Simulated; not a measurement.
# F10Ag2B2, PBE: a self-consistent calculation at fixed positions

Program: an electronic-structure code (development build), plane waves with its own PAW datasets. The cell is strained, with displaced atoms. It was generated, and needn't be a real material.

## Input

Lengths are in Å, energies in eV and positions fractional. Keys for the starting density, mixing and convergence are left out.

```yaml
crystal:
  lattice:
    - [6.770393, 0.033405, 0.00801]
    - [0.033405, 6.734122, 0.003226]
    - [0.004796, 0.001932, 4.057167]
  atoms:
    - { symbol: F, position: [0.322111, 0.589568, 0.217908] }
    - { symbol: F, position: [0.889756, 0.295464, 0.206829] }
    - { symbol: F, position: [0.184267, 0.899442, 0.210394] }
    - { symbol: F, position: [0.614363, 0.185717, 0.215225] }
    - { symbol: F, position: [0.689142, 0.39437, 0.787342] }
    - { symbol: F, position: [0.093565, 0.703556, 0.793871] }
    - { symbol: F, position: [0.826452, 0.099917, 0.829379] }
    - { symbol: F, position: [0.405302, 0.807628, 0.792799] }
    - { symbol: F, position: [0.257757, 0.254274, 0.722019] }
    - { symbol: F, position: [0.74418, 0.732566, 0.307022] }
    - { symbol: Ag, position: [0.242643, 0.251745, 0.204075] }
    - { symbol: Ag, position: [0.746271, 0.738898, 0.797483] }
    - { symbol: B, position: [0.267364, 0.765817, 0.988286] }
    - { symbol: B, position: [0.770461, 0.249325, 0.993076] }
kpoints:
  mp_grid: { grid: [3, 3, 5], shift: [0.5, 0.5, 0.5] }
magnetization:
  spin_polarized: false
scf:
  occupations: { method: fermi_dirac }
  lower_state_search: "off"
hamiltonian:
  pseudopotentials: { kind: paw }
  xc: pbe
basis:
  ecutwfc: 420
```

## Result

- Free energy: -23576.2279 eV per cell, -1684.0163 eV per atom (its zero depends on the PAW datasets)
- Energy extrapolated to zero smearing: -23576.1811 eV per cell
- Valence electrons: 114
- k-points at the start of the run: 23
- Spin: not polarised

Electrons near each atom are the smooth valence density's integral over a sphere (radii in Å: F 0.96, Ag 1.40, B 1.15). The spheres may overlap, only waves up to 11 Å⁻¹ are summed, and the values aren't ionic charges.

| Atom | Electrons |
|---|---|
| F 1 | 6.73 |
| F 2 | 6.98 |
| F 3 | 6.82 |
| F 4 | 6.80 |
| F 5 | 6.83 |
| F 6 | 6.78 |
| F 7 | 6.95 |
| F 8 | 6.92 |
| F 9 | 6.67 |
| F 10 | 6.67 |
| Ag 11 | 17.85 |
| Ag 12 | 17.85 |
| B 13 | 6.08 |
| B 14 | 7.78 |

Long-wave Fourier components of the smooth valence density, as its integral over the cell times exp(-iG·r), in electrons:

| h k l | d, Å | Re | Im |
|---|---|---|---|
| 1 0 0 | 6.770 | 0.34 | 1.28 |
| 0 1 0 | 6.734 | -1.02 | -0.58 |
| 1 1 0 | 4.798 | -10.2 | -2.99 |
| 1 -1 0 | 4.751 | 14.3 | 0.46 |
| 0 0 1 | 4.057 | 21.9 | -0.33 |
| 1 0 1 | 3.484 | -20.1 | 0.12 |
| 0 1 1 | 3.477 | -21.8 | -2.31 |
| 1 0 -1 | 3.477 | 22.8 | 1.06 |
| 0 1 -1 | 3.474 | 25.0 | -1.00 |
| 2 0 0 | 3.385 | -49.6 | -0.19 |
| 0 2 0 | 3.367 | -51.2 | -2.38 |
| 1 1 1 | 3.102 | 5.69 | -1.74 |
| 1 1 -1 | 3.095 | 4.51 | 0.89 |
| 1 -1 1 | 3.087 | -1.10 | 2.25 |

This state isn't known to be the ground state.
